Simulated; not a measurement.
# IrS4Mo2, PBE +U with spin-orbit coupling: a self-consistent calculation at fixed positions

Program: an electronic-structure code (development build), plane waves with its own PAW datasets. The cell is a known structure type with other elements put in, at an estimated volume. It was generated, and needn't be a real material.

## Input

Lengths are in Å, energies in eV and positions fractional. Keys for the starting density, mixing and convergence are left out.

```yaml
crystal:
  lattice:
    - [0.0, 3.286772, 0.0]
    - [3.705697, -1.643386, 5.177513]
    - [2.859321, 0.0, -5.177513]
  atoms:
    - { symbol: Ir, position: [0.0, 0.0, 0.0], spin: 1, spin_axis: [0.48344, 0.0, -0.87538] }
    - { symbol: S, position: [0.3622, 0.7244, 0.0228] }
    - { symbol: S, position: [0.6378, 0.2756, 0.9772] }
    - { symbol: S, position: [0.1045, 0.209, 0.4411] }
    - { symbol: S, position: [0.8955, 0.791, 0.5589] }
    - { symbol: Mo, position: [0.2569, 0.5138, 0.3095], spin: 2, spin_axis: [0.48344, 0.0, -0.87538] }
    - { symbol: Mo, position: [0.7431, 0.4862, 0.6905], spin: 2, spin_axis: [0.48344, 0.0, -0.87538] }
kpoints:
  mp_grid: { grid: [6, 3, 4], shift: [0.5, 0.5, 0.5] }
magnetization:
  noncollinear: true
  spin_orbit: true
scf:
  occupations: { method: fermi_dirac, width: 0.1098 }
hamiltonian:
  pseudopotentials: { kind: paw_fr }
  xc: pbe
  hubbard:
    projectors: all-electron-ortho-atomic
    sites: [{ species: Mo, l: d, u_eff: 1.75 }]
basis:
  ecutwfc: 420
```

## Result

- Free energy: -25489.1978 eV per cell, -3641.3140 eV per atom (its zero depends on the PAW datasets)
- Energy extrapolated to zero smearing: -25489.1374 eV per cell
- Valence electrons: 69
- k-points at the start of the run: 36
- Spin: spinor wavefunctions, with every site's spin moment under 0.01 μB

Electrons near each atom are the smooth valence density's integral over a sphere (radii in Å: Ir 1.40, S 1.32, Mo 1.40). The spheres may overlap, only waves up to 11 Å⁻¹ are summed, and the values aren't ionic charges.

| Atom | Electrons |
|---|---|
| Ir 1 | 16.18 |
| S 2 | 5.58 |
| S 3 | 5.58 |
| S 4 | 5.68 |
| S 5 | 5.68 |
| Mo 6 | 12.91 |
| Mo 7 | 12.91 |

Eigenvalues of the Hubbard occupation matrices (spin and orbital together):

- Mo 6 4d: 0.41 0.41 0.43 0.43 0.51 0.52 0.64 0.64 0.66 0.66
- Mo 7 4d: 0.41 0.41 0.43 0.43 0.51 0.52 0.64 0.64 0.66 0.66

Long-wave Fourier components of the smooth valence density, as its integral over the cell times exp(-iG·r), in electrons:

| h k l | d, Å | Re | Im |
|---|---|---|---|
| 0 1 0 | 5.747 | -7.85 | 0.00 |
| 0 0 1 | 5.338 | 6.28 | 0.00 |
| 0 1 -1 | 5.178 | 18.7 | 0.00 |
| 0 1 1 | 3.272 | 14.7 | 0.00 |
| 0 2 -1 | 3.161 | 7.67 | 0.00 |
| 1 0 0 | 3.160 | 10.5 | 0.00 |
| 1 -1 0 | 3.160 | 10.5 | 0.00 |
| 0 1 -2 | 2.955 | 17.1 | 0.00 |
| 0 2 0 | 2.873 | 15.3 | 0.00 |
| 1 0 -1 | 2.873 | 18.4 | 0.00 |
| 1 -1 1 | 2.873 | 18.4 | 0.00 |
| 0 0 2 | 2.669 | 6.01 | 0.00 |
| 0 2 -2 | 2.589 | -9.21 | 0.00 |
| 1 0 1 | 2.588 | -9.98 | 0.00 |

This state isn't known to be the ground state.
